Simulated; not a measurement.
# ThAs, PBE: a self-consistent calculation at fixed positions

Program: an electronic-structure code (development build), plane waves with its own PAW datasets. The cell matches entry 9008741 of the Crystallography Open Database, at 0.986 times its volume per atom.

## Input

Lengths are in Å, energies in eV and positions fractional. Keys for the starting density, mixing and convergence are left out.

```yaml
crystal:
  lattice:
    - [0.0, 2.97214, 2.97214]
    - [2.97214, 0.0, 2.97214]
    - [2.97214, 2.97214, 0.0]
  atoms:
    - { symbol: Th, position: [0.0, 0.0, 0.0] }
    - { symbol: As, position: [0.5, 0.5, 0.5] }
kpoints:
  mp_grid: { grid: [5, 5, 5], shift: [0.0, 0.0, 0.0] }
magnetization:
  spin_polarized: false
scf:
  occupations: { method: fermi_dirac }
  lower_state_search: "off"
hamiltonian:
  pseudopotentials: { kind: paw }
  xc: pbe
basis:
  ecutwfc: 420
```

## Result

- Free energy: -18092.6209 eV per cell, -9046.3104 eV per atom (its zero depends on the PAW datasets)
- Energy extrapolated to zero smearing: -18092.6003 eV per cell
- Valence electrons: 27
- k-points at the start of the run: 10
- Spin: not polarised

Electrons near each atom are the smooth valence density's integral over a sphere (radii in Å: Th 1.40, As 1.40). The spheres may overlap, only waves up to 11 Å⁻¹ are summed, and the values aren't ionic charges.

| Atom | Electrons |
|---|---|
| Th 1 | 8.55 |
| As 2 | 14.39 |

Long-wave Fourier components of the smooth valence density, as its integral over the cell times exp(-iG·r), in electrons:

| h k l | d, Å | Re | Im |
|---|---|---|---|
| 0 0 1 | 3.432 | -6.14 | 0.00 |
| 0 1 0 | 3.432 | -6.14 | 0.00 |
| 1 0 0 | 3.432 | -6.14 | 0.00 |
| 1 1 1 | 3.432 | -6.14 | 0.00 |
| 0 1 1 | 2.972 | 13.7 | 0.00 |
| 1 0 1 | 2.972 | 13.7 | 0.00 |
| 1 1 0 | 2.972 | 13.7 | 0.00 |
| 1 2 1 | 2.102 | 8.83 | 0.00 |
| 2 1 1 | 2.102 | 8.83 | 0.00 |
| 0 1 -1 | 2.102 | 8.83 | 0.00 |
| 1 0 -1 | 2.102 | 8.83 | 0.00 |
| 1 1 2 | 2.102 | 8.83 | 0.00 |
| 1 -1 0 | 2.102 | 8.83 | 0.00 |
| 0 1 2 | 1.792 | -5.77 | 0.00 |

This state isn't known to be the ground state.
